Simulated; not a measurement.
# Se8Re4, PBE: a self-consistent calculation at fixed positions

Program: an electronic-structure code (development build), plane waves with its own PAW datasets. The cell is strained, with displaced atoms. It was generated, and needn't be a real material.

## Input

Lengths are in Å, energies in eV and positions fractional. Keys for the starting density, mixing and convergence are left out.

```yaml
crystal:
  lattice:
    - [6.576799, -0.009156, 0.018551]
    - [-1.672724, 6.321696, 0.055366]
    - [-0.188045, -3.332004, 5.77079]
  atoms:
    - { symbol: Se, position: [0.712318, 0.498669, 0.121925] }
    - { symbol: Se, position: [0.293907, 0.518324, 0.88321] }
    - { symbol: Se, position: [0.217012, 0.483954, 0.358716] }
    - { symbol: Se, position: [0.783478, 0.510003, 0.641083] }
    - { symbol: Re, position: [0.498534, 0.308438, 0.316162] }
    - { symbol: Re, position: [0.519045, 0.714989, 0.696025] }
    - { symbol: Se, position: [0.221053, 0.978382, 0.365314] }
    - { symbol: Se, position: [0.767714, 0.020043, 0.633234] }
    - { symbol: Re, position: [0.490047, 0.736978, 0.295625] }
    - { symbol: Re, position: [0.496898, 0.253721, 0.694295] }
    - { symbol: Se, position: [0.715776, 0.999513, 0.12925] }
    - { symbol: Se, position: [0.304951, 0.000609, 0.875097] }
kpoints:
  mp_grid: { grid: [3, 3, 3], shift: [0.5, 0.0, 0.5] }
magnetization:
  spin_polarized: false
scf:
  occupations: { method: fermi_dirac }
  lower_state_search: "off"
hamiltonian:
  pseudopotentials: { kind: paw }
  xc: pbe
basis:
  ecutwfc: 420
```

## Result

- Free energy: -87227.4680 eV per cell, -7268.9557 eV per atom (its zero depends on the PAW datasets)
- Energy extrapolated to zero smearing: -87227.4532 eV per cell
- Valence electrons: 188
- k-points at the start of the run: 14
- Spin: not polarised

Electrons near each atom are the smooth valence density's integral over a sphere (radii in Å: Se 1.40, Re 1.40). The spheres may overlap, only waves up to 11 Å⁻¹ are summed, and the values aren't ionic charges.

| Atom | Electrons |
|---|---|
| Se 1 | 15.36 |
| Se 2 | 15.38 |
| Se 3 | 15.45 |
| Se 4 | 15.48 |
| Re 5 | 14.03 |
| Re 6 | 14.05 |
| Se 7 | 15.19 |
| Se 8 | 15.26 |
| Re 9 | 14.08 |
| Re 10 | 14.03 |
| Se 11 | 15.09 |
| Se 12 | 15.15 |

Long-wave Fourier components of the smooth valence density, as its integral over the cell times exp(-iG·r), in electrons:

| h k l | d, Å | Re | Im |
|---|---|---|---|
| 1 0 0 | 6.263 | -56.4 | 1.16 |
| 0 0 1 | 5.803 | -13.3 | -0.60 |
| 0 1 -1 | 5.597 | 0.03 | 0.51 |
| 0 1 0 | 5.503 | -8.41 | 1.58 |
| 1 -1 0 | 4.947 | 3.89 | 0.90 |
| 1 0 -1 | 4.672 | 5.13 | 1.68 |
| 1 -1 1 | 4.511 | 0.28 | -1.08 |
| 1 0 1 | 3.935 | -6.32 | -2.36 |
| 1 1 -1 | 3.901 | -2.15 | 2.76 |
| 1 1 0 | 3.623 | 6.40 | -0.45 |
| 0 1 -2 | 3.329 | 5.76 | -0.40 |
| 1 -1 -1 | 3.297 | -4.57 | 3.84 |
| 0 1 1 | 3.270 | 1.91 | 3.77 |
| 2 -1 0 | 3.167 | -6.96 | 1.09 |

This state isn't known to be the ground state.
